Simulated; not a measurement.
# CaS2, Hartree-Fock: a self-consistent calculation at fixed positions

Program: an electronic-structure code (development build), plane waves with its own PAW datasets. The cell is a known structure type with other elements put in, at an estimated volume. It was generated, and needn't be a real material.

## Input

Lengths are in Å, energies in eV and positions fractional. Keys for the starting density, mixing and convergence are left out.

```yaml
crystal:
  lattice:
    - [3.323444, 0.0, 0.0]
    - [-1.661722, 2.878189, 0.0]
    - [0.0, -1.918789, 6.486219]
  atoms:
    - { symbol: Ca, position: [0.0, 0.0, 0.0] }
    - { symbol: S, position: [0.2497, 0.4994, 0.7491] }
    - { symbol: S, position: [0.419, 0.838, 0.257] }
kpoints:
  mp_grid: { grid: [4, 4, 2], shift: [0, 0, 0] }
magnetization:
  spin_polarized: false
scf:
  occupations: { method: cold, width: 0.291 }
hamiltonian:
  pseudopotentials: { kind: paw }
  xc: hf
basis:
  ecutwfc: 420
```

## Result

The hybrid ran on the mesh above. Its free energy and density were then corrected to a 6×6×3 mesh, by adding the change that a PBE run showed between the two meshes.

- Free energy: -3571.8440 eV per cell, -1190.6147 eV per atom (its zero depends on the PAW datasets)
- Valence electrons: 22
- k-points at the start of the run: 14
- Spin: not polarised

Electrons near each atom are the smooth valence density's integral over a sphere (radii in Å: Ca 1.40, S 1.32). The spheres may overlap, only waves up to 11 Å⁻¹ are summed, and the values aren't ionic charges.

| Atom | Electrons |
|---|---|
| Ca 1 | 8.94 |
| S 2 | 5.23 |
| S 3 | 5.19 |

Long-wave Fourier components of the smooth valence density, as its integral over the cell times exp(-iG·r), in electrons:

| h k l | d, Å | Re | Im |
|---|---|---|---|
| 0 0 1 | 6.486 | 8.13 | 0.02 |
| 0 0 2 | 3.243 | 0.25 | 0.22 |
| 0 1 -1 | 2.847 | 3.35 | 3.71 |
| 1 0 0 | 2.847 | 3.28 | -3.59 |
| 1 -1 0 | 2.847 | 3.28 | 3.59 |
| 0 1 0 | 2.760 | 4.02 | 1.96 |
| 1 0 -1 | 2.760 | 4.21 | -2.02 |
| 1 -1 1 | 2.760 | 4.21 | 2.02 |
| 0 1 -2 | 2.477 | 5.74 | -1.32 |
| 1 0 1 | 2.477 | 5.55 | 1.38 |
| 1 -1 -1 | 2.477 | 5.55 | -1.38 |
| 0 1 1 | 2.314 | 5.44 | -2.07 |
| 1 0 -2 | 2.314 | 5.53 | 1.98 |
| 1 -1 2 | 2.314 | 5.53 | -1.98 |

This state isn't known to be the ground state.
